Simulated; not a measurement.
# SbHoNi, a composed functional: a self-consistent calculation at fixed positions

Program: an electronic-structure code (development build), plane waves with its own PAW datasets. The cell is a known structure type with other elements put in, at an estimated volume. It was generated, and needn't be a real material.

## Input

Lengths are in Å, energies in eV and positions fractional. Keys for the starting density, mixing and convergence are left out.

```yaml
crystal:
  lattice:
    - [0.0, 3.179913, 3.179913]
    - [3.179913, 0.0, 3.179913]
    - [3.179913, 3.179913, 0.0]
  atoms:
    - { symbol: Sb, position: [0.0, 0.0, 0.0] }
    - { symbol: Ho, position: [0.5, 0.5, 0.5] }
    - { symbol: Ni, position: [0.25, 0.25, 0.25] }
kpoints:
  mp_grid: { grid: [3, 3, 3], shift: [0, 0, 0] }
magnetization:
  spin_polarized: false
scf:
  occupations: { method: cold, width: 0.1471 }
hamiltonian:
  pseudopotentials: { kind: paw }
  xc:
    exchange: hjs_pbesol
    correlation: pbesol
    exx: { coeff: 0.174, omega: 0.291 }
basis:
  ecutwfc: 420
```

## Result

The hybrid ran on the mesh above. Its free energy and density were then corrected to a 5×5×5 mesh, by adding the change that a PBEsol run showed between the two meshes.

- Free energy: -23462.2438 eV per cell, -7820.7479 eV per atom (its zero depends on the PAW datasets)
- Valence electrons: 54
- Spin: not polarised

Electrons near each atom are the smooth valence density's integral over a sphere (radii in Å: Sb 1.40, Ho 1.40, Ni 1.38). The spheres may overlap, only waves up to 11 Å⁻¹ are summed, and the values aren't ionic charges.

| Atom | Electrons |
|---|---|
| Sb 1 | 13.26 |
| Ho 2 | 18.95 |
| Ni 3 | 17.79 |

Long-wave Fourier components of the smooth valence density, as its integral over the cell times exp(-iG·r), in electrons:

| h k l | d, Å | Re | Im |
|---|---|---|---|
| 0 0 1 | 3.672 | -4.91 | -14.9 |
| 0 1 0 | 3.672 | -4.91 | -14.9 |
| 1 0 0 | 3.672 | -4.91 | -14.9 |
| 1 1 1 | 3.672 | -4.91 | 14.9 |
| 0 1 1 | 3.180 | 9.27 | 0.00 |
| 1 0 1 | 3.180 | 9.26 | 0.01 |
| 1 1 0 | 3.180 | 9.27 | 0.00 |
| 0 1 -1 | 2.248 | 28.8 | -0.01 |
| 1 0 -1 | 2.248 | 28.7 | 0.00 |
| 1 1 2 | 2.248 | 28.8 | 0.01 |
| 1 2 1 | 2.248 | 28.8 | 0.00 |
| 1 -1 0 | 2.248 | 28.8 | 0.01 |
| 2 1 1 | 2.248 | 28.8 | 0.01 |
| 0 1 2 | 1.918 | -3.35 | 10.1 |

A later search on this cell and these settings reached a state 238 meV per atom lower, so the state above isn't the ground state.
